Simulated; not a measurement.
# Se2TlNi2, r2SCAN: a self-consistent calculation at fixed positions

Program: an electronic-structure code (development build), plane waves with its own PAW datasets. The cell matches entry 1538736 of the Crystallography Open Database, at 1.008 times its volume per atom.

## Input

Lengths are in Å, energies in eV and positions fractional. Keys for the starting density, mixing and convergence are left out.

```yaml
crystal:
  lattice:
    - [0.0, 3.898455, 0.0]
    - [3.898455, 0.0, 0.0]
    - [1.949228, 1.949228, -6.724534]
  atoms:
    - { symbol: Se, position: [0.36, 0.36, 0.28] }
    - { symbol: Se, position: [0.64, 0.64, 0.72] }
    - { symbol: Tl, position: [0.0, 0.0, 0.0] }
    - { symbol: Ni, position: [0.75, 0.25, 0.5] }
    - { symbol: Ni, position: [0.25, 0.75, 0.5] }
kpoints:
  mp_grid: { grid: [5, 5, 3], shift: [0.0, 0.0, 0.5] }
magnetization:
  spin_polarized: false
scf:
  occupations: { method: fermi_dirac, width: 0.053 }
  lower_state_search: "off"
hamiltonian:
  pseudopotentials: { kind: paw }
  xc: r2scan
basis:
  ecutwfc: 500
```

## Result

- Free energy: -34106.6954 eV per cell, -6821.3391 eV per atom (its zero depends on the PAW datasets)
- Energy extrapolated to zero smearing: -34106.6706 eV per cell
- Valence electrons: 81
- k-points at the start of the run: 24
- Spin: not polarised

Electrons near each atom are the smooth valence density's integral over a sphere (radii in Å: Se 1.40, Tl 1.40, Ni 1.38). The spheres may overlap, only waves up to 11 Å⁻¹ are summed, and the values aren't ionic charges.

| Atom | Electrons |
|---|---|
| Se 1 | 15.10 |
| Se 2 | 15.10 |
| Tl 3 | 11.17 |
| Ni 4 | 17.59 |
| Ni 5 | 17.59 |

Long-wave Fourier components of the smooth valence density, as the integral over the cell of the density times exp(-iG·r), in electrons:

| h k l | d, Å | Re | Im |
|---|---|---|---|
| 0 0 1 | 6.724 | -28.1 | 0.00 |
| 0 1 0 | 3.744 | -7.26 | 0.00 |
| 1 0 0 | 3.744 | -7.26 | 0.00 |
| 0 1 1 | 3.744 | -7.26 | 0.00 |
| 1 0 1 | 3.744 | -7.26 | 0.00 |
| 0 0 2 | 3.362 | 14.7 | 0.00 |
| 0 1 2 | 2.942 | 25.5 | 0.00 |
| 0 1 -1 | 2.942 | 25.5 | 0.00 |
| 1 0 2 | 2.942 | 25.5 | 0.00 |
| 1 0 -1 | 2.942 | 25.5 | 0.00 |
| 1 1 1 | 2.757 | 0.74 | 0.00 |
| 1 -1 0 | 2.757 | 0.74 | 0.00 |
| 1 1 0 | 2.551 | 27.1 | 0.00 |
| 1 1 2 | 2.551 | 27.1 | 0.00 |

This state isn't known to be the ground state. Spin polarisation was switched off, and a magnetic state may lie much lower.
